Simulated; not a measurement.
# V2Zr2Ge2, a composed functional: a self-consistent calculation at fixed positions

Program: an electronic-structure code (development build), plane waves with its own PAW datasets. The cell is a known structure type with other elements put in, then strained and with its atoms displaced. It was generated, and needn't be a real material.

## Input

Lengths are in Å, energies in eV and positions fractional. Keys for the starting density, mixing and convergence are left out.

```yaml
crystal:
  lattice:
    - [3.528555, 0.02546, 0.033513]
    - [0.02546, 3.714574, -0.008735]
    - [0.065411, -0.017048, 7.271501]
  atoms:
    - { symbol: V, position: [0.002579, 0.007353, 0.016686] }
    - { symbol: V, position: [0.451852, 0.5061, 0.973051] }
    - { symbol: Zr, position: [0.510835, 0.043121, 0.604118] }
    - { symbol: Zr, position: [0.004394, 0.48844, 0.35404] }
    - { symbol: Ge, position: [0.53211, 0.995769, 0.235822] }
    - { symbol: Ge, position: [0.017826, 0.565766, 0.763267] }
kpoints:
  mp_grid: { grid: [5, 5, 3], shift: [0.0, 0.5, 0.5] }
magnetization:
  spin_polarized: false
scf:
  occupations: { method: cold, width: 0.039 }
  lower_state_search: "off"
hamiltonian:
  pseudopotentials: { kind: paw }
  xc: { exchange: rpw86, correlation: pbe }
basis:
  ecutwfc: 420
```

## Result

- Free energy: -22969.0187 eV per cell, -3828.1698 eV per atom (its zero depends on the PAW datasets)
- Energy extrapolated to zero smearing: -22969.0186 eV per cell
- Valence electrons: 78
- k-points at the start of the run: 38
- Spin: not polarised

Electrons near each atom are the smooth valence density's integral over a sphere (radii in Å: V 1.40, Zr 1.40, Ge 1.40). The spheres may overlap, only waves up to 11 Å⁻¹ are summed, and the values aren't ionic charges.

| Atom | Electrons |
|---|---|
| V 1 | 12.68 |
| V 2 | 12.69 |
| Zr 3 | 10.14 |
| Zr 4 | 10.23 |
| Ge 5 | 13.69 |
| Ge 6 | 13.61 |

Long-wave Fourier components of the smooth valence density, as its integral over the cell times exp(-iG·r), in electrons:

| h k l | d, Å | Re | Im |
|---|---|---|---|
| 0 0 1 | 7.271 | 11.2 | -1.19 |
| 0 1 0 | 3.714 | 0.65 | 2.06 |
| 0 0 2 | 3.635 | -2.85 | 1.10 |
| 1 0 0 | 3.528 | 0.60 | -1.75 |
| 0 1 -1 | 3.314 | 2.42 | 14.9 |
| 0 1 1 | 3.301 | -4.09 | -10.9 |
| 1 0 1 | 3.197 | 4.79 | 5.59 |
| 1 0 -1 | 3.151 | -1.57 | -11.4 |
| 0 1 -2 | 2.604 | 3.70 | 12.2 |
| 0 1 2 | 2.592 | 0.40 | -20.2 |
| 1 1 0 | 2.576 | -11.3 | 8.89 |
| 1 0 2 | 2.555 | -0.38 | 5.38 |
| 1 -1 0 | 2.540 | -12.1 | 1.59 |
| 1 0 -2 | 2.509 | -3.63 | -10.8 |

This state isn't known to be the ground state.
